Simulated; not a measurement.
# Ca3Sr3La3, r2SCANh: a self-consistent calculation at fixed positions

Program: an electronic-structure code (development build), plane waves with its own PAW datasets. The cell is a known structure type with other elements put in, at an estimated volume. It was generated, and needn't be a real material.

## Input

Lengths are in Å, energies in eV and positions fractional. Keys for the starting density, mixing and convergence are left out.

```yaml
crystal:
  lattice:
    - [8.251249, 0.0, 0.0]
    - [-4.125625, 7.145793, 0.0]
    - [0.0, 0.0, 4.607757]
  atoms:
    - { symbol: Ca, position: [0.0, 0.0, 0.5] }
    - { symbol: Sr, position: [0.245, 0.0, 0.0] }
    - { symbol: Sr, position: [0.755, 0.755, 0.0] }
    - { symbol: Sr, position: [0.0, 0.245, 0.0] }
    - { symbol: Ca, position: [0.3333, 0.6667, 0.0] }
    - { symbol: Ca, position: [0.6667, 0.3333, 0.0] }
    - { symbol: La, position: [0.585, 0.0, 0.5] }
    - { symbol: La, position: [0.415, 0.415, 0.5] }
    - { symbol: La, position: [0.0, 0.585, 0.5] }
kpoints:
  mp_grid: { grid: [2, 2, 2], shift: [0, 0, 0] }
magnetization:
  spin_polarized: false
scf:
  occupations: { method: fermi_dirac }
hamiltonian:
  pseudopotentials: { kind: paw }
  xc: r2scanh
basis:
  ecutwfc: 500
```

## Result

The hybrid ran on the mesh above. Its free energy and density were then corrected to a 3×3×4 mesh, by adding the change that an r2SCAN run showed between the two meshes.

- Free energy: -34915.0904 eV per cell, -3879.4545 eV per atom (its zero depends on the PAW datasets)
- Valence electrons: 93
- k-points at the start of the run: 6
- Spin: not polarised

Electrons near each atom are the smooth valence density's integral over a sphere (radii in Å: Ca 1.40, Sr 1.40, La 1.40). The spheres may overlap, only waves up to 11 Å⁻¹ are summed, and the values aren't ionic charges.

| Atom | Electrons |
|---|---|
| Ca 1 | 8.75 |
| Sr 2 | 8.26 |
| Sr 3 | 8.26 |
| Sr 4 | 8.26 |
| Ca 5 | 8.63 |
| Ca 6 | 8.63 |
| La 7 | 8.28 |
| La 8 | 8.28 |
| La 9 | 8.28 |

Long-wave Fourier components of the smooth valence density, as its integral over the cell times exp(-iG·r), in electrons:

| h k l | d, Å | Re | Im |
|---|---|---|---|
| 0 1 0 | 7.146 | 2.53 | 0.00 |
| 1 0 0 | 7.146 | 2.53 | 0.00 |
| 1 -1 0 | 7.146 | 2.52 | 0.00 |
| 0 0 1 | 4.608 | 7.30 | 0.00 |
| 1 1 0 | 4.126 | 7.42 | -0.55 |
| 2 -1 0 | 4.126 | 7.42 | 0.55 |
| 1 -2 0 | 4.126 | 7.42 | -0.55 |
| 0 1 1 | 3.873 | -2.88 | 0.00 |
| 0 1 -1 | 3.873 | -2.88 | 0.00 |
| 1 0 1 | 3.873 | -2.88 | 0.00 |
| 1 0 -1 | 3.873 | -2.88 | 0.00 |
| 1 -1 1 | 3.873 | -2.88 | 0.00 |
| 1 -1 -1 | 3.873 | -2.88 | 0.00 |
| 0 2 0 | 3.573 | 4.60 | 0.00 |

This state isn't known to be the ground state.
